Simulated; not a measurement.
# Tm4Si4Al2, a composed functional: a self-consistent calculation at fixed positions

Program: an electronic-structure code (development build), plane waves with its own PAW datasets. The cell is a slab in vacuum. It was generated, and needn't be a real material.

## Input

Lengths are in Å, energies in eV and positions fractional. Keys for the starting density, mixing and convergence are left out.

```yaml
crystal:
  lattice:
    - [5.454244, 0.0, 0.0]
    - [0.002947, -4.010051, 0.0]
    - [0.0, 0.0, 23.75657736]
  atoms:
    - { symbol: Tm, position: [0.560735, 0.882067, 0.35779565] }
    - { symbol: Tm, position: [0.123747, 0.413303, 0.53469169] }
    - { symbol: Tm, position: [0.131387, 0.414496, 0.38161404] }
    - { symbol: Tm, position: [0.592412, 0.890455, 0.55968823] }
    - { symbol: Si, position: [0.297844, 0.837084, 0.47593104] }
    - { symbol: Si, position: [0.828193, 0.359373, 0.64220435] }
    - { symbol: Si, position: [0.895179, 0.830515, 0.46285191] }
    - { symbol: Si, position: [0.407391, 0.393575, 0.63432899] }
    - { symbol: Al, position: [0.619767, 0.380551, 0.45755234] }
    - { symbol: Al, position: [0.096769, 0.825406, 0.64027626] }
kpoints:
  mp_grid: { grid: [4, 5, 1], shift: [0.0, 0.0, 0.0] }
magnetization:
  spin_polarized: false
scf:
  occupations: { method: gaussian, width: 0.0319 }
  lower_state_search: "off"
hamiltonian:
  pseudopotentials: { kind: paw }
  xc:
    exchange: { pbe: { weight: 1.0, kappa: 0.456, mu: 0.1463 } }
    correlation: lda
efield:
  axis: 3
  dipole_correction: true
  amplitude: -0.177
basis:
  ecutwfc: 420
```

## Result

- Free energy: -55159.0674 eV per cell, -5515.9067 eV per atom (its zero depends on the PAW datasets)
- Energy extrapolated to zero smearing: -55159.0522 eV per cell
- Valence electrons: 114
- k-points at the start of the run: 11
- Spin: not polarised

Electrons near each atom are the smooth valence density's integral over a sphere (radii in Å: Tm 1.40, Si 1.40, Al 1.40). The spheres may overlap, only waves up to 11 Å⁻¹ are summed, and the values aren't ionic charges.

| Atom | Electrons |
|---|---|
| Tm 1 | 20.95 |
| Tm 2 | 21.24 |
| Tm 3 | 20.99 |
| Tm 4 | 21.12 |
| Si 5 | 3.89 |
| Si 6 | 3.42 |
| Si 7 | 3.76 |
| Si 8 | 3.43 |
| Al 9 | 2.32 |
| Al 10 | 2.17 |

Long-wave Fourier components of the smooth valence density, as its integral over the cell times exp(-iG·r), in electrons:

| h k l | d, Å | Re | Im |
|---|---|---|---|
| 0 0 1 | 23.757 | -92.1 | -13.9 |
| 0 0 2 | 11.878 | 41.1 | 13.6 |
| 0 0 3 | 7.919 | 6.50 | 4.98 |
| 0 0 4 | 5.939 | -26.3 | -32.6 |
| 1 0 0 | 5.454 | -6.98 | -10.2 |
| 1 0 1 | 5.316 | -1.74 | 12.1 |
| 1 0 -1 | 5.316 | 7.88 | 6.96 |
| 1 0 2 | 4.957 | 13.4 | -7.05 |
| 1 0 -2 | 4.957 | -2.66 | -7.90 |
| 0 0 5 | 4.751 | 17.0 | 53.3 |
| 1 0 3 | 4.492 | -19.5 | -4.29 |
| 1 0 -3 | 4.492 | -3.22 | 12.7 |
| 1 0 4 | 4.017 | 14.6 | 14.0 |
| 1 0 -4 | 4.017 | 6.15 | -15.8 |

This state isn't known to be the ground state.
